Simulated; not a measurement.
# Pt, r2SCAN: a self-consistent calculation at fixed positions

Program: an electronic-structure code (development build), plane waves with its own PAW datasets. The cell is a known structure type with other elements put in, then strained and with its atoms displaced. It was generated, and needn't be a real material.

## Input

Lengths are in Å, energies in eV and positions fractional. Keys for the starting density, mixing and convergence are left out.

```yaml
crystal:
  lattice:
    - [-1.536581, 1.62589, 1.574372]
    - [1.464958, -1.653173, 1.530033]
    - [1.536368, 1.65296, -1.601655]
  atoms:
    - { symbol: Pt, position: [0.010514, 0.016942, 0.070806] }
kpoints:
  mp_grid: { grid: [8, 8, 8], shift: [0.5, 0.5, 0.5] }
magnetization:
  spin_polarized: false
scf:
  occupations: { method: fermi_dirac }
  lower_state_search: "off"
hamiltonian:
  pseudopotentials: { kind: paw }
  xc: r2scan
basis:
  ecutwfc: 500
```

## Result

- Free energy: -12536.7533 eV per cell, -12536.7533 eV per atom (its zero depends on the PAW datasets)
- Energy extrapolated to zero smearing: -12536.7421 eV per cell
- Valence electrons: 18
- k-points at the start of the run: 256
- Spin: not polarised

Electrons near each atom are the smooth valence density's integral over a sphere (radii in Å: Pt 1.40). The spheres may overlap, only waves up to 11 Å⁻¹ are summed, and the values aren't ionic charges.

| Atom | Electrons |
|---|---|
| Pt 1 | 17.11 |

Long-wave Fourier components of the smooth valence density, as its integral over the cell times exp(-iG·r), in electrons:

| h k l | d, Å | Re | Im |
|---|---|---|---|
| 0 1 -1 | 2.273 | 7.38 | 2.60 |
| 1 0 0 | 2.234 | 7.62 | -0.50 |
| 1 -1 0 | 2.214 | 7.52 | 0.30 |
| 0 0 1 | 2.212 | 6.79 | -3.24 |
| 1 0 -1 | 2.208 | 6.97 | 2.78 |
| 0 1 0 | 2.107 | 6.93 | -0.74 |
| 1 -1 1 | 1.639 | 3.92 | -1.68 |
| 1 1 -1 | 1.551 | 3.57 | 1.00 |
| 1 -1 -1 | 1.499 | 3.00 | 1.58 |
| 0 1 -2 | 1.324 | 1.57 | 1.56 |
| 2 -1 0 | 1.309 | 2.12 | -0.05 |
| 1 -2 1 | 1.302 | 1.97 | -0.60 |
| 1 1 -2 | 1.298 | 1.55 | 1.35 |
| 1 0 1 | 1.286 | 1.71 | -0.96 |

This state isn't known to be the ground state.
